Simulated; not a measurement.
# W2YCuO8, r2SCAN: a self-consistent calculation at fixed positions

Program: an electronic-structure code (development build), plane waves with its own PAW datasets. The cell is disordered. It was generated, and needn't be a real material.

## Input

Lengths are in Å, energies in eV and positions fractional. Keys for the starting density, mixing and convergence are left out.

```yaml
crystal:
  lattice:
    - [5.479575, 0.628176, -0.563404]
    - [0.2051, 5.515683, 0.540677]
    - [0.469225, 0.572506, 5.209278]
  atoms:
    - { symbol: W, position: [0.436496, 0.734887, 0.452687] }
    - { symbol: W, position: [0.127287, 0.212234, 0.232324] }
    - { symbol: "Y", position: [0.962692, 0.511611, 0.672491] }
    - { symbol: Cu, position: [0.681466, 0.06566, 0.084706] }
    - { symbol: O, position: [0.708179, 0.934051, 0.712778] }
    - { symbol: O, position: [0.005799, 0.02617, 0.662721] }
    - { symbol: O, position: [0.473244, 0.785801, 0.969792] }
    - { symbol: O, position: [0.512487, 0.360872, 0.283162] }
    - { symbol: O, position: [0.538569, 0.467878, 0.933998] }
    - { symbol: O, position: [0.020076, 0.81891, 0.975251] }
    - { symbol: O, position: [0.39922, 0.25852, 0.779023] }
    - { symbol: O, position: [0.807967, 0.628517, 0.143088] }
kpoints:
  mp_grid: { grid: [4, 4, 4], shift: [0.5, 0.0, 0.0] }
magnetization:
  spin_polarized: false
scf:
  occupations: { method: fermi_dirac }
  lower_state_search: "off"
hamiltonian:
  pseudopotentials: { kind: paw }
  xc: r2scan
basis:
  ecutwfc: 500
```

## Result

- Free energy: -35802.5657 eV per cell, -2983.5471 eV per atom (its zero depends on the PAW datasets)
- Energy extrapolated to zero smearing: -35802.3898 eV per cell
- Valence electrons: 106
- k-points at the start of the run: 32
- Spin: not polarised

Electrons near each atom are the smooth valence density's integral over a sphere (radii in Å: W 1.40, Y 1.40, Cu 1.40, O 0.95). The spheres may overlap, only waves up to 11 Å⁻¹ are summed, and the values aren't ionic charges.

| Atom | Electrons |
|---|---|
| W 1 | 11.81 |
| W 2 | 11.83 |
| Y 3 | 8.69 |
| Cu 4 | 18.37 |
| O 5 | 5.40 |
| O 6 | 5.42 |
| O 7 | 5.38 |
| O 8 | 5.43 |
| O 9 | 5.39 |
| O 10 | 5.37 |
| O 11 | 5.39 |
| O 12 | 5.40 |

Long-wave Fourier components of the smooth valence density, as the integral over the cell of the density times exp(-iG·r), in electrons:

| h k l | d, Å | Re | Im |
|---|---|---|---|
| 1 0 0 | 5.488 | -10.8 | 12.3 |
| 0 1 0 | 5.369 | 10.2 | -1.34 |
| 0 0 1 | 5.144 | 16.4 | -5.87 |
| 0 1 1 | 4.179 | 2.04 | -8.07 |
| 1 1 0 | 4.144 | -2.57 | 6.47 |
| 1 0 -1 | 3.811 | -5.83 | 9.69 |
| 1 0 1 | 3.698 | -4.33 | 20.6 |
| 1 -1 0 | 3.591 | 4.40 | 12.0 |
| 1 1 1 | 3.473 | -5.82 | 16.4 |
| 0 1 -1 | 3.377 | 17.1 | -2.16 |
| 1 -1 -1 | 3.194 | -7.21 | -2.83 |
| 1 1 -1 | 3.028 | 3.48 | 16.8 |
| 1 -1 1 | 2.745 | 1.43 | -1.12 |
| 2 0 0 | 2.744 | 13.2 | -8.38 |

This state isn't known to be the ground state.
